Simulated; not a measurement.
# Pb2Ti2O6, r2SCAN +U: a self-consistent calculation at fixed positions

Program: an electronic-structure code (development build), plane waves with its own PAW datasets. The cell matches entry 2107526 of the Crystallography Open Database, at 1.021 times its volume per atom.

## Input

Lengths are in Å, energies in eV and positions fractional. Keys for the starting density, mixing and convergence are left out.

```yaml
crystal:
  lattice:
    - [3.97033718, 0.0, 0.0]
    - [0.0, 7.94067437, 0.0]
    - [0.0, 0.0, 4.06759459]
  atoms:
    - { symbol: Pb, position: [0.0, 0.0, 0.0] }
    - { symbol: Pb, position: [0.0, 0.5, 0.0] }
    - { symbol: Ti, position: [0.5, 0.25, 0.525] }
    - { symbol: Ti, position: [0.5, 0.75, 0.525] }
    - { symbol: O, position: [0.5, 0.25, 0.072] }
    - { symbol: O, position: [0.5, 0.75, 0.072] }
    - { symbol: O, position: [0.5, 0.0, 0.572] }
    - { symbol: O, position: [0.5, 0.5, 0.572] }
    - { symbol: O, position: [0.0, 0.25, 0.572] }
    - { symbol: O, position: [0.0, 0.75, 0.572] }
kpoints:
  mp_grid: { grid: [5, 3, 5], shift: [0.5, 0.5, 0.5] }
magnetization:
  spin_polarized: true
scf:
  occupations: { method: gaussian, width: 0.0126 }
hamiltonian:
  pseudopotentials: { kind: paw }
  xc: r2scan
  hubbard:
    projectors: all-electron-ortho-atomic
    sites: [{ species: Ti, l: d, u_eff: 2.44 }]
basis:
  ecutwfc: 500
```

## Result

- Free energy: -32267.4954 eV per cell, -3226.7495 eV per atom (its zero depends on the PAW datasets)
- Energy extrapolated to zero smearing: -32267.4954 eV per cell
- Valence electrons: 88
- k-points at the start of the run: 18
- Spin: collinear, with every site's spin moment under 0.01 μB

Electrons near each atom are the smooth valence density's integral over a sphere (radii in Å: Pb 1.40, Ti 1.40, O 0.95). The spheres may overlap, only waves up to 11 Å⁻¹ are summed, and the values aren't ionic charges.

| Atom | Electrons |
|---|---|
| Pb 1 | 11.76 |
| Pb 2 | 11.76 |
| Ti 3 | 11.68 |
| Ti 4 | 11.68 |
| O 5 | 5.72 |
| O 6 | 5.72 |
| O 7 | 5.73 |
| O 8 | 5.73 |
| O 9 | 5.73 |
| O 10 | 5.73 |

Long-wave Fourier components of the smooth valence density, as its integral over the cell times exp(-iG·r), in electrons:

| h k l | d, Å | Re | Im |
|---|---|---|---|
| 0 0 1 | 4.068 | -7.39 | 7.14 |
| 0 2 0 | 3.970 | -8.60 | 0.00 |
| 1 0 0 | 3.970 | -8.60 | 0.00 |
| 0 2 1 | 2.841 | 19.6 | 1.71 |
| 0 2 -1 | 2.841 | 19.6 | -1.71 |
| 1 0 1 | 2.841 | 19.6 | 1.71 |
| 1 0 -1 | 2.841 | 19.6 | -1.71 |
| 1 2 0 | 2.808 | 18.6 | 0.00 |
| 1 -2 0 | 2.808 | 18.6 | 0.00 |
| 1 2 1 | 2.311 | 19.5 | -7.91 |
| 1 2 -1 | 2.311 | 19.5 | 7.91 |
| 1 -2 1 | 2.311 | 19.5 | -7.91 |
| 1 -2 -1 | 2.311 | 19.5 | 7.91 |
| 0 0 2 | 2.034 | 29.6 | -17.8 |

This state isn't known to be the ground state.
